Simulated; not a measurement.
# Ni4Mn2Sn2, a composed functional: a self-consistent calculation at fixed positions

Program: an electronic-structure code (development build), plane waves with its own PAW datasets. The cell is a slab in vacuum. It was generated, and needn't be a real material.

## Input

Lengths are in Å, energies in eV and positions fractional. Keys for the starting density, mixing and convergence are left out.

```yaml
crystal:
  lattice:
    - [4.390048, 0.0, 0.0]
    - [2.397732, -3.81297, 0.0]
    - [0.0, 0.0, 22.93592602]
  atoms:
    - { symbol: Ni, position: [0.492774, 0.471756, 0.43997526] }
    - { symbol: Ni, position: [0.829192, 0.881858, 0.59051731] }
    - { symbol: Ni, position: [0.816937, 0.783308, 0.37059764] }
    - { symbol: Ni, position: [0.139381, 0.180112, 0.50610966] }
    - { symbol: Mn, position: [0.161068, 0.131441, 0.40362018] }
    - { symbol: Mn, position: [0.475775, 0.517062, 0.54700216] }
    - { symbol: Sn, position: [0.807888, 0.794541, 0.48140841] }
    - { symbol: Sn, position: [0.154876, 0.216008, 0.62940236] }
kpoints:
  mp_grid: { grid: [5, 5, 1], shift: [0.0, 0.5, 0.0] }
magnetization:
  spin_polarized: false
scf:
  occupations: { method: fermi_dirac, width: 0.0194 }
  lower_state_search: "off"
hamiltonian:
  pseudopotentials: { kind: paw }
  xc:
    exchange: { pbe: { weight: 1.0, kappa: 0.815, mu: 0.2706 } }
    correlation: { pbe: { weight: 1.0, beta: 0.0703 } }
efield:
  axis: 3
  dipole_correction: true
  amplitude: -0.091
basis:
  ecutwfc: 420
```

## Result

- Free energy: -43392.1006 eV per cell, -5424.0126 eV per atom (its zero depends on the PAW datasets)
- Energy extrapolated to zero smearing: -43392.0849 eV per cell
- Valence electrons: 130
- k-points at the start of the run: 13
- Spin: not polarised

Electrons near each atom are the smooth valence density's integral over a sphere (radii in Å: Ni 1.38, Mn 1.40, Sn 1.40). The spheres may overlap, only waves up to 11 Å⁻¹ are summed, and the values aren't ionic charges.

| Atom | Electrons |
|---|---|
| Ni 1 | 17.55 |
| Ni 2 | 17.56 |
| Ni 3 | 17.26 |
| Ni 4 | 17.80 |
| Mn 5 | 14.29 |
| Mn 6 | 14.35 |
| Sn 7 | 12.54 |
| Sn 8 | 12.16 |

Long-wave Fourier components of the smooth valence density, as its integral over the cell times exp(-iG·r), in electrons:

| h k l | d, Å | Re | Im |
|---|---|---|---|
| 0 0 1 | 22.936 | -112 | -4.96 |
| 0 0 2 | 11.468 | 66.3 | 7.54 |
| 0 0 3 | 7.645 | -16.6 | -6.53 |
| 0 0 4 | 5.734 | -15.9 | 2.60 |
| 0 0 5 | 4.587 | 22.9 | 1.79 |
| 1 1 0 | 3.891 | -13.3 | 1.07 |
| 1 1 1 | 3.836 | 7.21 | 2.44 |
| 1 1 -1 | 3.836 | 8.29 | -2.36 |
| 0 0 6 | 3.823 | -10.7 | -3.88 |
| 0 1 0 | 3.813 | 6.70 | 1.02 |
| 0 1 1 | 3.761 | 3.83 | 3.23 |
| 0 1 -1 | 3.761 | -10.8 | -2.09 |
| 1 0 0 | 3.716 | 11.2 | 3.94 |
| 1 1 2 | 3.685 | 8.50 | -5.84 |

This state isn't known to be the ground state.
